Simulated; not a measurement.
# SmTe, PBE +U: a self-consistent calculation at fixed positions

Program: an electronic-structure code (development build), plane waves with its own PAW datasets. The cell is a known structure type with other elements put in, at an estimated volume. It was generated, and needn't be a real material.

## Input

Lengths are in Å, energies in eV and positions fractional. Keys for the starting density, mixing and convergence are left out.

```yaml
crystal:
  lattice:
    - [0.0, 3.36397152, 3.36397152]
    - [3.36397152, 0.0, 3.36397152]
    - [3.36397152, 3.36397152, 0.0]
  atoms:
    - { symbol: Sm, position: [0.0, 0.0, 0.0], spin: 6.0 }
    - { symbol: Te, position: [0.5, 0.5, 0.5] }
kpoints:
  mp_grid: { grid: [5, 5, 5], shift: [0.0, 0.0, 0.0] }
magnetization:
  spin_polarized: true
scf:
  occupations: { method: fermi_dirac, width: 0.012 }
hamiltonian:
  pseudopotentials: { kind: paw }
  xc: pbe
  hubbard:
    projectors: all-electron-ortho-atomic
    sites: [{ species: Sm, l: f, u_eff: 7.46 }]
basis:
  ecutwfc: 420
```

## Result

- Free energy: -15227.3810 eV per cell, -7613.6905 eV per atom (its zero depends on the PAW datasets)
- Energy extrapolated to zero smearing: -15227.3810 eV per cell
- Valence electrons: 32
- k-points at the start of the run: 63 (the crystal's symmetry wasn't imposed)
- Spin: collinear
- Total spin moment of the cell: about 6.0 μB

Electrons near each atom are the smooth valence density's integral over a sphere (radii in Å: Sm 1.40, Te 1.40). The spheres may overlap, only waves up to 11 Å⁻¹ are summed, and the values aren't ionic charges. The spin moments are the program's own, from other spheres that don't overlap.

| Atom | Electrons | Spin moment, μB |
|---|---|---|
| Sm 1 | 13.76 | 5.94 |
| Te 2 | 14.21 | -0.05 |

Eigenvalues of the Hubbard occupation matrices (spin up; spin down):

- Sm 1 4f: 0.00 0.99 0.99 1.00 1.00 1.00 1.00; 0.00 0.00 0.00 0.00 0.00 0.00 0.00

Long-wave Fourier components of the smooth valence density, as its integral over the cell times exp(-iG·r), in electrons:

| h k l | d, Å | Re | Im |
|---|---|---|---|
| 0 0 1 | 3.884 | -0.68 | 0.00 |
| 0 1 0 | 3.884 | -0.68 | 0.00 |
| 1 0 0 | 3.884 | -0.68 | 0.00 |
| 1 1 1 | 3.884 | -0.68 | 0.00 |
| 0 1 1 | 3.364 | 20.1 | 0.00 |
| 1 0 1 | 3.364 | 20.1 | 0.00 |
| 1 1 0 | 3.364 | 20.1 | 0.00 |
| 0 1 -1 | 2.379 | 14.3 | 0.00 |
| 1 0 -1 | 2.379 | 14.3 | 0.00 |
| 1 1 2 | 2.379 | 14.3 | 0.00 |
| 1 2 1 | 2.379 | 14.3 | 0.00 |
| 1 -1 0 | 2.379 | 14.3 | 0.00 |
| 2 1 1 | 2.379 | 14.3 | 0.00 |
| 0 1 2 | 2.029 | -0.56 | 0.00 |

This state isn't known to be the ground state. An open f shell has many self-consistent states, and a run often ends in a higher one.
